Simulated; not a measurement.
# SnSe, r2SCAN: a self-consistent calculation at fixed positions

Program: an electronic-structure code (development build), plane waves with its own PAW datasets. The cell is a known structure type with other elements put in, then strained and with its atoms displaced. It was generated, and needn't be a real material.

## Input

Lengths are in Å, energies in eV and positions fractional. Keys for the starting density, mixing and convergence are left out.

```yaml
crystal:
  lattice:
    - [-0.025716, 2.981375, 3.023037]
    - [2.953643, -0.005958, 3.003279]
    - [2.950861, 2.958834, -0.003176]
  atoms:
    - { symbol: Sn, position: [0.990095, 0.063551, 0.023321] }
    - { symbol: Se, position: [0.557348, 0.484443, 0.480004] }
kpoints:
  mp_grid: { grid: [5, 5, 5], shift: [0.5, 0.5, 0.5] }
magnetization:
  spin_polarized: false
scf:
  occupations: { method: fermi_dirac, width: 0.0299 }
  lower_state_search: "off"
hamiltonian:
  pseudopotentials: { kind: paw }
  xc: r2scan
basis:
  ecutwfc: 500
```

## Result

- Free energy: -11517.4987 eV per cell, -5758.7493 eV per atom (its zero depends on the PAW datasets)
- Energy extrapolated to zero smearing: -11517.4987 eV per cell
- Valence electrons: 30
- k-points at the start of the run: 63
- Spin: not polarised

Electrons near each atom are the smooth valence density's integral over a sphere (radii in Å: Sn 1.40, Se 1.40). The spheres may overlap, only waves up to 11 Å⁻¹ are summed, and the values aren't ionic charges.

| Atom | Electrons |
|---|---|
| Sn 1 | 12.11 |
| Se 2 | 15.09 |

Long-wave Fourier components of the smooth valence density, as its integral over the cell times exp(-iG·r), in electrons:

| h k l | d, Å | Re | Im |
|---|---|---|---|
| 1 0 0 | 3.472 | -2.06 | 4.72 |
| 0 1 0 | 3.442 | -3.44 | -4.63 |
| 0 0 1 | 3.437 | -2.81 | -2.78 |
| 1 1 1 | 3.432 | -3.73 | -2.55 |
| 1 1 0 | 3.015 | 18.3 | -5.54 |
| 1 0 1 | 2.973 | 18.6 | -3.22 |
| 0 1 1 | 2.965 | 17.5 | -1.66 |
| 2 1 1 | 2.123 | 12.4 | -6.25 |
| 1 0 -1 | 2.122 | 12.8 | -2.69 |
| 0 1 -1 | 2.111 | 13.6 | -1.63 |
| 1 -1 0 | 2.110 | 12.3 | -1.14 |
| 1 2 1 | 2.106 | 11.7 | -4.63 |
| 1 1 2 | 2.089 | 12.6 | -3.34 |
| 2 1 0 | 1.821 | -1.23 | 2.89 |

This state isn't known to be the ground state.
